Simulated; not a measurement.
# Ge4Fe4, r2SCAN: a self-consistent calculation at fixed positions

Program: an electronic-structure code (development build), plane waves with its own PAW datasets. The cell matches entry 1524803 of the Crystallography Open Database, at 0.984 times its volume per atom.

## Input

Lengths are in Å, energies in eV and positions fractional. Keys for the starting density, mixing and convergence are left out.

```yaml
crystal:
  lattice:
    - [4.663021, 0.0, 0.0]
    - [0.0, 4.663021, 0.0]
    - [0.0, 0.0, 4.663021]
  atoms:
    - { symbol: Ge, position: [0.842, 0.842, 0.842] }
    - { symbol: Ge, position: [0.658, 0.158, 0.342] }
    - { symbol: Ge, position: [0.342, 0.658, 0.158] }
    - { symbol: Ge, position: [0.158, 0.342, 0.658] }
    - { symbol: Fe, position: [0.135, 0.135, 0.135] }
    - { symbol: Fe, position: [0.365, 0.865, 0.635] }
    - { symbol: Fe, position: [0.635, 0.365, 0.865] }
    - { symbol: Fe, position: [0.865, 0.635, 0.365] }
kpoints:
  mp_grid: { grid: [4, 4, 4], shift: [0.0, 0.0, 0.0] }
magnetization:
  spin_polarized: false
scf:
  occupations: { method: tetrahedron }
  lower_state_search: "off"
hamiltonian:
  pseudopotentials: { kind: paw }
  xc: r2scan
basis:
  ecutwfc: 500
```

## Result

- Free energy: -35153.2712 eV per cell, -4394.1589 eV per atom (its zero depends on the PAW datasets)
- Valence electrons: 120
- k-points at the start of the run: 11
- Spin: not polarised

Electrons near each atom are the smooth valence density's integral over a sphere (radii in Å: Ge 1.40, Fe 1.40). The spheres may overlap, only waves up to 11 Å⁻¹ are summed, and the values aren't ionic charges.

| Atom | Electrons |
|---|---|
| Ge 1 | 13.34 |
| Ge 2 | 13.34 |
| Ge 3 | 13.34 |
| Ge 4 | 13.34 |
| Fe 5 | 16.08 |
| Fe 6 | 16.08 |
| Fe 7 | 16.08 |
| Fe 8 | 16.08 |

Long-wave Fourier components of the smooth valence density, as its integral over the cell times exp(-iG·r), in electrons:

| h k l | d, Å | Re | Im |
|---|---|---|---|
| 0 1 1 | 3.297 | 0.00 | -5.45 |
| 0 1 -1 | 3.297 | 0.00 | -5.45 |
| 1 0 1 | 3.297 | 0.00 | -5.45 |
| 1 0 -1 | 3.297 | 0.00 | 5.45 |
| 1 1 0 | 3.297 | 0.00 | -5.45 |
| 1 -1 0 | 3.297 | 0.00 | -5.45 |
| 1 1 1 | 2.692 | 18.3 | -3.26 |
| 1 1 -1 | 2.692 | 18.3 | 3.26 |
| 1 -1 1 | 2.692 | 18.3 | 3.26 |
| 1 -1 -1 | 2.692 | 18.3 | -3.26 |
| 0 0 2 | 2.332 | -18.0 | 0.00 |
| 0 2 0 | 2.332 | -18.0 | 0.00 |
| 2 0 0 | 2.332 | -18.0 | 0.00 |
| 0 1 2 | 2.085 | 0.00 | -7.79 |

This state isn't known to be the ground state.
